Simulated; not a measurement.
# Ag4Si4Eu2, a composed functional: a self-consistent calculation at fixed positions

Program: an electronic-structure code (development build), plane waves with its own PAW datasets. The cell is strained, with displaced atoms. It was generated, and needn't be a real material.

## Input

Lengths are in Å, energies in eV and positions fractional. Keys for the starting density, mixing and convergence are left out.

```yaml
crystal:
  lattice:
    - [-1.990127, 6.686953, 5.339284]
    - [4.139698, 0.036947, 0.019965]
    - [2.06402, 2.312026, -5.411265]
  atoms:
    - { symbol: Ag, position: [0.416446, 0.233304, 0.857713] }
    - { symbol: Ag, position: [0.852932, 0.251248, 0.408058] }
    - { symbol: Ag, position: [0.144799, 0.695144, 0.663429] }
    - { symbol: Ag, position: [0.607111, 0.694422, 0.101682] }
    - { symbol: Si, position: [0.164219, 0.325098, 0.402396] }
    - { symbol: Si, position: [0.671, 0.397221, 0.884029] }
    - { symbol: Si, position: [0.313664, 0.576016, 0.140097] }
    - { symbol: Si, position: [0.849854, 0.60194, 0.551522] }
    - { symbol: Eu, position: [0.004272, 0.022674, 0.977718] }
    - { symbol: Eu, position: [0.497271, 0.0318, 0.491328] }
kpoints:
  mp_grid: { grid: [2, 5, 3], shift: [0.0, 0.0, 0.5] }
magnetization:
  spin_polarized: false
scf:
  occupations: { method: fermi_dirac, width: 0.0399 }
  lower_state_search: "off"
hamiltonian:
  pseudopotentials: { kind: paw }
  xc: { exchange: { pbe: 0.64, b88: 0.36 }, correlation: pbe }
basis:
  ecutwfc: 420
```

## Result

- Free energy: -50475.1783 eV per cell, -5047.5178 eV per atom (its zero depends on the PAW datasets)
- Energy extrapolated to zero smearing: -50475.0586 eV per cell
- Valence electrons: 126
- k-points at the start of the run: 16
- Spin: not polarised

Electrons near each atom are the smooth valence density's integral over a sphere (radii in Å: Ag 1.40, Si 1.40, Eu 1.40). The spheres may overlap, only waves up to 11 Å⁻¹ are summed, and the values aren't ionic charges.

| Atom | Electrons |
|---|---|
| Ag 1 | 18.32 |
| Ag 2 | 18.53 |
| Ag 3 | 18.23 |
| Ag 4 | 18.26 |
| Si 5 | 3.36 |
| Si 6 | 3.61 |
| Si 7 | 3.36 |
| Si 8 | 4.23 |
| Eu 9 | 14.69 |
| Eu 10 | 14.74 |

Long-wave Fourier components of the smooth valence density, as the integral over the cell of the density times exp(-iG·r), in electrons:

| h k l | d, Å | Re | Im |
|---|---|---|---|
| 1 0 0 | 8.258 | -6.93 | 1.34 |
| 0 0 1 | 5.668 | 0.04 | 8.44 |
| 1 0 -1 | 5.402 | -35.2 | -3.48 |
| 1 0 1 | 4.177 | 14.8 | 0.74 |
| 2 0 0 | 4.129 | 23.1 | -2.10 |
| 0 1 0 | 3.878 | 8.79 | -6.51 |
| 2 0 -1 | 3.871 | 9.91 | -14.3 |
| 1 -1 -1 | 3.853 | 25.0 | 3.71 |
| 0 1 1 | 3.727 | -0.47 | 8.88 |
| 1 -1 0 | 3.691 | -6.32 | -2.94 |
| 1 1 0 | 3.353 | 5.35 | 1.27 |
| 2 -1 -1 | 3.296 | 12.9 | 7.71 |
| 1 1 1 | 3.072 | -25.3 | -6.16 |
| 2 -1 0 | 3.020 | -22.6 | 15.0 |

This state isn't known to be the ground state. Spin polarisation was switched off, and a magnetic state may lie much lower.
